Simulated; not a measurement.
# O2Na5SNi, PBE: a self-consistent calculation at fixed positions

Program: an electronic-structure code (development build), plane waves with its own PAW datasets. The cell is disordered. It was generated, and needn't be a real material.

## Input

Lengths are in Å, energies in eV and positions fractional. Keys for the starting density, mixing and convergence are left out.

```yaml
crystal:
  lattice:
    - [6.574473, -0.260032, 0.522395]
    - [-0.645664, 4.752331, 1.034415]
    - [0.140239, -0.402758, 6.128346]
  atoms:
    - { symbol: O, position: [0.014204, 0.787974, 0.872262] }
    - { symbol: O, position: [0.279889, 0.575124, 0.472314] }
    - { symbol: Na, position: [0.36267, 0.085556, 0.6249] }
    - { symbol: Na, position: [0.95783, 0.474405, 0.28216] }
    - { symbol: Na, position: [0.666083, 0.917862, 0.254106] }
    - { symbol: Na, position: [0.876767, 0.307861, 0.800772] }
    - { symbol: S, position: [0.274658, 0.600843, 0.934055] }
    - { symbol: Na, position: [0.241012, 0.058827, 0.139269] }
    - { symbol: Ni, position: [0.648621, 0.758856, 0.819392] }
kpoints:
  mp_grid: { grid: [3, 4, 3], shift: [0.0, 0.5, 0.0] }
magnetization:
  spin_polarized: false
scf:
  occupations: { method: fermi_dirac }
  lower_state_search: "off"
hamiltonian:
  pseudopotentials: { kind: paw }
  xc: pbe
basis:
  ecutwfc: 420
```

## Result

- Free energy: -15305.4720 eV per cell, -1700.6080 eV per atom (its zero depends on the PAW datasets)
- Energy extrapolated to zero smearing: -15305.3912 eV per cell
- Valence electrons: 81
- k-points at the start of the run: 18
- Spin: not polarised

Electrons near each atom are the smooth valence density's integral over a sphere (radii in Å: O 0.95, Na 1.40, S 1.32, Ni 1.38). The spheres may overlap, only waves up to 11 Å⁻¹ are summed, and the values aren't ionic charges.

| Atom | Electrons |
|---|---|
| O 1 | 5.41 |
| O 2 | 5.35 |
| Na 3 | 8.24 |
| Na 4 | 8.26 |
| Na 5 | 8.23 |
| Na 6 | 8.26 |
| S 7 | 5.16 |
| Na 8 | 8.27 |
| Ni 9 | 17.14 |

Long-wave Fourier components of the smooth valence density, as its integral over the cell times exp(-iG·r), in electrons:

| h k l | d, Å | Re | Im |
|---|---|---|---|
| 1 0 0 | 6.468 | -1.46 | 2.71 |
| 0 0 1 | 6.029 | 9.99 | 11.5 |
| 0 1 0 | 4.784 | 3.77 | 15.1 |
| 1 0 1 | 4.725 | -4.51 | 0.12 |
| 1 -1 0 | 4.204 | -3.01 | 9.13 |
| 1 0 -1 | 4.151 | 12.9 | 13.4 |
| 0 1 1 | 4.085 | -4.80 | 7.45 |
| 1 1 0 | 3.567 | -23.8 | -11.8 |
| 1 -1 -1 | 3.548 | 9.14 | -7.94 |
| 0 1 -1 | 3.482 | 11.1 | 8.90 |
| 1 1 1 | 3.367 | 7.54 | -3.81 |
| 1 -1 1 | 3.357 | 5.64 | 8.16 |
| 2 0 0 | 3.234 | -11.8 | -1.38 |
| 2 0 1 | 3.017 | -3.03 | -8.97 |

This state isn't known to be the ground state.
